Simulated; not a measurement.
# DyB, r2SCAN: a self-consistent calculation at fixed positions

Program: an electronic-structure code (development build), plane waves with its own PAW datasets. The cell is a known structure type with other elements put in, at an estimated volume. It was generated, and needn't be a real material.

## Input

Lengths are in Å, energies in eV and positions fractional. Keys for the starting density, mixing and convergence are left out.

```yaml
crystal:
  lattice:
    - [3.351346, 0.0, 0.0]
    - [0.0, 3.351346, 0.0]
    - [0.0, 0.0, 3.351346]
  atoms:
    - { symbol: Dy, position: [0.0, 0.0, 0.0] }
    - { symbol: B, position: [0.5, 0.5, 0.5] }
kpoints:
  mp_grid: { grid: [5, 5, 5], shift: [0.5, 0.5, 0.5] }
magnetization:
  spin_polarized: false
scf:
  occupations: { method: fermi_dirac }
  lower_state_search: standard
hamiltonian:
  pseudopotentials: { kind: paw }
  xc: r2scan
basis:
  ecutwfc: 500
```

## Result

- Free energy: -10769.4789 eV per cell, -5384.7395 eV per atom (its zero depends on the PAW datasets)
- Energy extrapolated to zero smearing: -10769.3362 eV per cell
- Valence electrons: 23
- k-points at the start of the run: 63 (the crystal's symmetry wasn't imposed)
- Spin: not polarised

Electrons near each atom are the smooth valence density's integral over a sphere (radii in Å: Dy 1.40, B 1.15). The spheres may overlap, only waves up to 11 Å⁻¹ are summed, and the values aren't ionic charges.

| Atom | Electrons |
|---|---|
| Dy 1 | 17.85 |
| B 2 | 2.33 |

Long-wave Fourier components of the smooth valence density, as its integral over the cell times exp(-iG·r), in electrons:

| h k l | d, Å | Re | Im |
|---|---|---|---|
| 0 0 1 | 3.351 | 12.0 | 0.00 |
| 0 1 0 | 3.351 | 12.0 | 0.00 |
| 1 0 0 | 3.351 | 12.0 | 0.00 |
| 0 1 1 | 2.370 | 11.1 | 0.00 |
| 0 1 -1 | 2.370 | 11.1 | 0.00 |
| 1 0 1 | 2.370 | 11.1 | 0.00 |
| 1 0 -1 | 2.370 | 11.1 | 0.00 |
| 1 1 0 | 2.370 | 11.1 | 0.00 |
| 1 -1 0 | 2.370 | 11.1 | 0.00 |
| 1 1 1 | 1.935 | 8.12 | 0.00 |
| 1 1 -1 | 1.935 | 8.12 | 0.00 |
| 1 -1 1 | 1.935 | 8.12 | 0.00 |
| 1 -1 -1 | 1.935 | 8.12 | 0.00 |
| 0 0 2 | 1.676 | 6.82 | 0.00 |

This state isn't known to be the ground state.
